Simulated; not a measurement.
# O4Cs4Cu2, r2SCAN: a self-consistent calculation at fixed positions

Program: an electronic-structure code (development build), plane waves with its own PAW datasets. The cell is a known structure type with other elements put in, at an estimated volume. It was generated, and needn't be a real material.

## Input

Lengths are in Å, energies in eV and positions fractional. Keys for the starting density, mixing and convergence are left out.

```yaml
crystal:
  lattice:
    - [0.0, 4.07070107, 0.0]
    - [4.07070107, 0.0, 0.0]
    - [4.07070107, 4.07070107, -13.98625956]
  atoms:
    - { symbol: O, position: [0.138, 0.138, 0.362], spin: 0.0 }
    - { symbol: O, position: [0.138, 0.138, 0.862], spin: 0.0 }
    - { symbol: O, position: [0.862, 0.862, 0.138], spin: 0.0 }
    - { symbol: O, position: [0.862, 0.862, 0.638], spin: 0.0 }
    - { symbol: Cs, position: [0.338, 0.338, 0.162], spin: 0.0 }
    - { symbol: Cs, position: [0.338, 0.338, 0.662], spin: 0.0 }
    - { symbol: Cs, position: [0.662, 0.662, 0.338], spin: 0.0 }
    - { symbol: Cs, position: [0.662, 0.662, 0.838], spin: 0.0 }
    - { symbol: Cu, position: [0.0, 0.0, 0.0], spin: 1.0 }
    - { symbol: Cu, position: [0.0, 0.0, 0.5], spin: 1.0 }
kpoints:
  mp_grid: { grid: [5, 5, 2], shift: [0.0, 0.0, 0.0] }
magnetization:
  spin_polarized: true
scf:
  occupations: { method: fermi_dirac }
hamiltonian:
  pseudopotentials: { kind: paw }
  xc: r2scan
basis:
  ecutwfc: 500
```

## Result

- Free energy: -38279.2354 eV per cell, -3827.9235 eV per atom (its zero depends on the PAW datasets)
- Energy extrapolated to zero smearing: -38279.1562 eV per cell
- Valence electrons: 98
- k-points at the start of the run: 18
- Spin: collinear
- Total spin moment of the cell: about 2.0 μB

Electrons near each atom are the smooth valence density's integral over a sphere (radii in Å: O 0.95, Cs 1.40, Cu 1.40). The spheres may overlap, only waves up to 11 Å⁻¹ are summed, and the values aren't ionic charges. The spin moments are the program's own, from other spheres that don't overlap.

| Atom | Electrons | Spin moment, μB |
|---|---|---|
| O 1 | 5.55 | 0.34 |
| O 2 | 5.55 | 0.34 |
| O 3 | 5.55 | 0.34 |
| O 4 | 5.55 | 0.34 |
| Cs 5 | 6.75 | 0.01 |
| Cs 6 | 6.75 | 0.01 |
| Cs 7 | 6.75 | 0.01 |
| Cs 8 | 6.75 | 0.01 |
| Cu 9 | 18.56 | 0.29 |
| Cu 10 | 18.56 | 0.29 |

Long-wave Fourier components of the smooth valence density, as its integral over the cell times exp(-iG·r), in electrons:

| h k l | d, Å | Re | Im |
|---|---|---|---|
| 0 0 2 | 6.993 | 19.1 | 0.00 |
| 0 1 0 | 3.909 | 35.9 | 0.00 |
| 0 1 2 | 3.909 | 35.9 | 0.00 |
| 1 0 0 | 3.909 | 35.9 | 0.00 |
| 1 0 2 | 3.909 | 35.9 | 0.00 |
| 0 0 4 | 3.497 | 2.34 | 0.00 |
| 0 1 4 | 3.066 | 26.0 | 0.00 |
| 0 1 -2 | 3.066 | 26.0 | 0.00 |
| 1 0 4 | 3.066 | 26.0 | 0.00 |
| 1 0 -2 | 3.066 | 26.0 | 0.00 |
| 1 1 2 | 2.878 | 57.0 | 0.00 |
| 1 -1 0 | 2.878 | 57.0 | 0.00 |
| 1 1 0 | 2.662 | 20.6 | 0.00 |
| 1 1 4 | 2.662 | 20.6 | 0.00 |

This state isn't known to be the ground state.
